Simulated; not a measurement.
# S4CsH2, PBE: a self-consistent calculation at fixed positions

Program: an electronic-structure code (development build), plane waves with its own PAW datasets. The cell is a known structure type with other elements put in, at an estimated volume. It was generated, and needn't be a real material.

## Input

Lengths are in Å, energies in eV and positions fractional. Keys for the starting density, mixing and convergence are left out.

```yaml
crystal:
  lattice:
    - [0.0, 5.639592, 0.0]
    - [5.639592, 0.0, 0.0]
    - [2.819796, 2.819796, -5.230103]
  atoms:
    - { symbol: S, position: [0.37, 0.38, 0.74] }
    - { symbol: S, position: [0.62, 0.11, 0.26] }
    - { symbol: S, position: [0.89, 0.88, 0.74] }
    - { symbol: S, position: [0.12, 0.63, 0.26] }
    - { symbol: Cs, position: [0.5, 0.5, 0.0] }
    - { symbol: H, position: [0.75, 0.25, 0.5] }
    - { symbol: H, position: [0.0, 0.0, 0.0] }
kpoints:
  mp_grid: { grid: [4, 4, 4], shift: [0.0, 0.0, 0.5] }
magnetization:
  spin_polarized: false
scf:
  occupations: { method: gaussian, width: 0.0147 }
  lower_state_search: "off"
hamiltonian:
  pseudopotentials: { kind: paw }
  xc: pbe
basis:
  ecutwfc: 420
```

## Result

- Free energy: -9299.2045 eV per cell, -1328.4578 eV per atom (its zero depends on the PAW datasets)
- Energy extrapolated to zero smearing: -9299.2035 eV per cell
- Valence electrons: 35
- k-points at the start of the run: 12
- Spin: not polarised

Electrons near each atom are the smooth valence density's integral over a sphere (radii in Å: S 1.32, Cs 1.40, H 0.66). The spheres may overlap, only waves up to 11 Å⁻¹ are summed, and the values aren't ionic charges.

| Atom | Electrons |
|---|---|
| S 1 | 5.05 |
| S 2 | 5.05 |
| S 3 | 5.05 |
| S 4 | 5.05 |
| Cs 5 | 6.95 |
| H 6 | 0.38 |
| H 7 | 0.39 |

Long-wave Fourier components of the smooth valence density, as its integral over the cell times exp(-iG·r), in electrons:

| h k l | d, Å | Re | Im |
|---|---|---|---|
| 0 0 1 | 5.230 | 4.84 | 0.00 |
| 0 1 0 | 4.964 | -4.53 | -0.35 |
| 0 1 1 | 4.964 | -4.53 | 0.35 |
| 1 0 0 | 4.964 | -4.53 | 0.35 |
| 1 0 1 | 4.964 | -4.53 | -0.35 |
| 1 1 1 | 3.988 | 4.42 | 0.00 |
| 1 -1 0 | 3.988 | 4.42 | 0.00 |
| 1 1 0 | 3.171 | 4.34 | 11.2 |
| 1 1 2 | 3.171 | 4.34 | -11.2 |
| 1 -1 1 | 3.171 | 4.34 | 11.2 |
| 1 -1 -1 | 3.171 | 4.34 | -11.2 |
| 0 1 2 | 2.966 | -2.38 | -0.68 |
| 0 1 -1 | 2.966 | -2.38 | 0.68 |
| 1 0 2 | 2.966 | -2.38 | 0.68 |

This state isn't known to be the ground state.
